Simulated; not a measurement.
# Gd4Mo2Si3BeC2, PBE: a self-consistent calculation at fixed positions

Program: an electronic-structure code (development build), plane waves with its own PAW datasets. The cell is a crystal's, with a point defect. It was generated, and needn't be a real material.

## Input

Lengths are in Å, energies in eV and positions fractional. Keys for the starting density, mixing and convergence are left out.

```yaml
crystal:
  lattice:
    - [6.779761, 0.002127, 0.023817]
    - [0.002127, 6.78604, -0.010499]
    - [0.014308, -0.006308, 4.062231]
  atoms:
    - { symbol: Gd, position: [0.162933, 0.67272, 0.51983] }
    - { symbol: Gd, position: [0.306834, 0.179569, 0.506675] }
    - { symbol: Gd, position: [0.817637, 0.334179, 0.497453] }
    - { symbol: Gd, position: [0.668504, 0.818177, 0.507174] }
    - { symbol: Mo, position: [0.001726, 0.010569, 0.989284] }
    - { symbol: Mo, position: [0.501714, 0.49609, 0.994427] }
    - { symbol: Si, position: [0.370852, 0.873602, 0.994945] }
    - { symbol: Si, position: [0.11998, 0.382988, 0.993785] }
    - { symbol: Be, position: [0.621908, 0.114371, 0.011305] }
    - { symbol: Si, position: [0.874649, 0.627276, 0.008291] }
    - { symbol: C, position: [0.007723, 0.99328, 0.502189] }
    - { symbol: C, position: [0.510179, 0.497048, 0.484462] }
kpoints:
  mp_grid: { grid: [3, 3, 5], shift: [0.5, 0.0, 0.0] }
magnetization:
  spin_polarized: false
scf:
  occupations: { method: fermi_dirac }
  lower_state_search: "off"
hamiltonian:
  pseudopotentials: { kind: paw }
  xc: pbe
basis:
  ecutwfc: 420
```

## Result

- Free energy: -49719.6012 eV per cell, -4143.3001 eV per atom (its zero depends on the PAW datasets)
- Energy extrapolated to zero smearing: -49718.2191 eV per cell
- Valence electrons: 122
- k-points at the start of the run: 23
- Spin: not polarised

Electrons near each atom are the smooth valence density's integral over a sphere (radii in Å: Gd 1.40, Mo 1.40, Si 1.40, Be 1.31, C 1.06). The spheres may overlap, only waves up to 11 Å⁻¹ are summed, and the values aren't ionic charges.

| Atom | Electrons |
|---|---|
| Gd 1 | 16.15 |
| Gd 2 | 16.11 |
| Gd 3 | 16.10 |
| Gd 4 | 16.09 |
| Mo 5 | 12.96 |
| Mo 6 | 12.95 |
| Si 7 | 3.55 |
| Si 8 | 3.74 |
| Be 9 | 1.88 |
| Si 10 | 3.70 |
| C 11 | 3.91 |
| C 12 | 3.92 |

Long-wave Fourier components of the smooth valence density, as its integral over the cell times exp(-iG·r), in electrons:

| h k l | d, Å | Re | Im |
|---|---|---|---|
| 0 1 0 | 6.786 | -3.20 | 0.75 |
| 1 0 0 | 6.780 | 2.70 | -1.20 |
| 1 1 0 | 4.798 | 10.5 | -3.83 |
| 1 -1 0 | 4.795 | 14.4 | -1.40 |
| 0 0 1 | 4.062 | -31.1 | 3.32 |
| 1 0 1 | 3.495 | 1.12 | 0.34 |
| 0 1 -1 | 3.490 | 2.39 | -0.94 |
| 0 1 1 | 3.481 | -0.51 | -0.05 |
| 1 0 -1 | 3.474 | -2.21 | -1.38 |
| 0 2 0 | 3.393 | -4.47 | 0.69 |
| 2 0 0 | 3.390 | -5.16 | -4.17 |
| 1 -1 1 | 3.110 | 16.5 | 1.46 |
| 1 1 1 | 3.104 | 17.2 | 0.85 |
| 1 1 -1 | 3.096 | 19.4 | 0.29 |

This state isn't known to be the ground state.
